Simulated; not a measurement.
# Lu2Rh4, PBE: a self-consistent calculation at fixed positions

Program: an electronic-structure code (development build), plane waves with its own PAW datasets. The cell is a known structure type with other elements put in, then strained and with its atoms displaced. It was generated, and needn't be a real material.

## Input

Lengths are in Å, energies in eV and positions fractional. Keys for the starting density, mixing and convergence are left out.

```yaml
crystal:
  lattice:
    - [0.001703, 3.635455, 3.633158]
    - [3.636868, 0.003294, 3.631567]
    - [3.642518, 3.639514, -0.002356]
  atoms:
    - { symbol: Lu, position: [0.005643, 0.988307, 0.01836] }
    - { symbol: Lu, position: [0.264413, 0.240124, 0.234128] }
    - { symbol: Rh, position: [0.631272, 0.628091, 0.627458] }
    - { symbol: Rh, position: [0.095126, 0.638554, 0.623826] }
    - { symbol: Rh, position: [0.612608, 0.61487, 0.140297] }
    - { symbol: Rh, position: [0.654171, 0.109256, 0.615084] }
kpoints:
  mp_grid: { grid: [4, 4, 4], shift: [0.0, 0.0, 0.5] }
magnetization:
  spin_polarized: false
scf:
  occupations: { method: fermi_dirac }
  lower_state_search: "off"
hamiltonian:
  pseudopotentials: { kind: paw }
  xc: pbe
basis:
  ecutwfc: 420
```

## Result

- Free energy: -55079.8471 eV per cell, -9179.9745 eV per atom (its zero depends on the PAW datasets)
- Energy extrapolated to zero smearing: -55079.7905 eV per cell
- Valence electrons: 118
- k-points at the start of the run: 32
- Spin: not polarised

Electrons near each atom are the smooth valence density's integral over a sphere (radii in Å: Lu 1.40, Rh 1.40). The spheres may overlap, only waves up to 11 Å⁻¹ are summed, and the values aren't ionic charges.

| Atom | Electrons |
|---|---|
| Lu 1 | 23.09 |
| Lu 2 | 23.06 |
| Rh 3 | 16.66 |
| Rh 4 | 16.72 |
| Rh 5 | 16.63 |
| Rh 6 | 16.70 |

Long-wave Fourier components of the smooth valence density, as the integral over the cell of the density times exp(-iG·r), in electrons:

| h k l | d, Å | Re | Im |
|---|---|---|---|
| 0 0 1 | 4.203 | 1.80 | -4.98 |
| 1 1 1 | 4.200 | 1.88 | -2.14 |
| 1 0 0 | 4.197 | 2.65 | 1.06 |
| 0 1 0 | 4.194 | 3.89 | 1.46 |
| 0 1 1 | 3.639 | -2.73 | -3.98 |
| 1 0 1 | 3.636 | -4.54 | -3.16 |
| 1 1 0 | 3.634 | 0.80 | 1.29 |
| 1 1 2 | 2.575 | 30.5 | 2.43 |
| 1 0 -1 | 2.573 | 30.7 | -7.45 |
| 0 1 -1 | 2.570 | 30.8 | -0.37 |
| 2 1 1 | 2.570 | 31.1 | -4.47 |
| 1 2 1 | 2.570 | 30.9 | 3.40 |
| 1 -1 0 | 2.569 | 31.4 | -4.02 |
| 0 1 2 | 2.196 | 23.4 | 19.4 |

This state isn't known to be the ground state.
